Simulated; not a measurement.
# PrSi2Fe2, PBE +U: a self-consistent calculation at fixed positions

Program: an electronic-structure code (development build), plane waves with its own PAW datasets. The cell matches entry 1527752 of the Crystallography Open Database, at 1.025 times its volume per atom.

## Input

Lengths are in Å, energies in eV and positions fractional. Keys for the starting density, mixing and convergence are left out.

```yaml
crystal:
  lattice:
    - [-2.02695955, 2.02695955, 5.05404041]
    - [2.02695955, -2.02695955, 5.05404041]
    - [2.02695955, 2.02695955, -5.05404041]
  atoms:
    - { symbol: Pr, position: [0.0, 0.0, 0.0], spin: 2.0 }
    - { symbol: Si, position: [0.3648, 0.3648, 0.0] }
    - { symbol: Si, position: [0.6352, 0.6352, 0.0] }
    - { symbol: Fe, position: [0.75, 0.25, 0.5], spin: -4.0 }
    - { symbol: Fe, position: [0.25, 0.75, 0.5], spin: 4.0 }
kpoints:
  mp_grid: { grid: [5, 5, 6], shift: [0.5, 0.5, 0.5] }
magnetization:
  spin_polarized: true
scf:
  occupations: { method: fermi_dirac }
hamiltonian:
  pseudopotentials: { kind: paw }
  xc: pbe
  hubbard:
    projectors: all-electron-ortho-atomic
    sites:
      - { species: Fe, l: d, u: 6.7, j: 0.92 }
      - { species: Pr, l: f, u: 3.36, j: 0.82 }
basis:
  ecutwfc: 420
```

## Result

- Free energy: -17163.7345 eV per cell, -3432.7469 eV per atom (its zero depends on the PAW datasets)
- Energy extrapolated to zero smearing: -17163.7095 eV per cell
- Valence electrons: 53
- k-points at the start of the run: 75 (the crystal's symmetry wasn't imposed)
- Spin: collinear
- Total spin moment of the cell: about 2.1 μB

Electrons near each atom are the smooth valence density's integral over a sphere (radii in Å: Pr 1.40, Si 1.40, Fe 1.40). The spheres may overlap, only waves up to 11 Å⁻¹ are summed, and the values aren't ionic charges. The spin moments are the program's own, from other spheres that don't overlap.

| Atom | Electrons | Spin moment, μB |
|---|---|---|
| Pr 1 | 10.45 | 2.03 |
| Si 2 | 3.72 | -0.02 |
| Si 3 | 3.72 | 0.01 |
| Fe 4 | 15.92 | -2.53 |
| Fe 5 | 15.92 | 2.52 |

Long-wave Fourier components of the smooth valence density, as its integral over the cell times exp(-iG·r), in electrons:

| h k l | d, Å | Re | Im |
|---|---|---|---|
| 1 1 -1 | 5.054 | -19.4 | 0.00 |
| 1 0 -1 | 3.763 | 5.00 | 0.00 |
| 0 1 0 | 3.763 | 5.00 | 0.00 |
| 0 1 -1 | 3.763 | 4.92 | 0.00 |
| 1 0 0 | 3.763 | 4.92 | 0.00 |
| 0 0 1 | 2.867 | -15.2 | 0.00 |
| 1 -1 0 | 2.867 | -15.2 | 0.00 |
| 1 2 -2 | 2.591 | 5.56 | 0.00 |
| 1 2 -1 | 2.591 | 5.45 | 0.00 |
| 2 1 -2 | 2.591 | 5.45 | 0.00 |
| 2 1 -1 | 2.591 | 5.56 | 0.00 |
| 2 2 -2 | 2.527 | 23.5 | 0.00 |
| 1 1 -2 | 2.493 | 24.2 | 0.00 |
| 2 0 -1 | 2.493 | 24.2 | 0.00 |

This state isn't known to be the ground state. An open f shell has many self-consistent states, and a run often ends in a higher one.
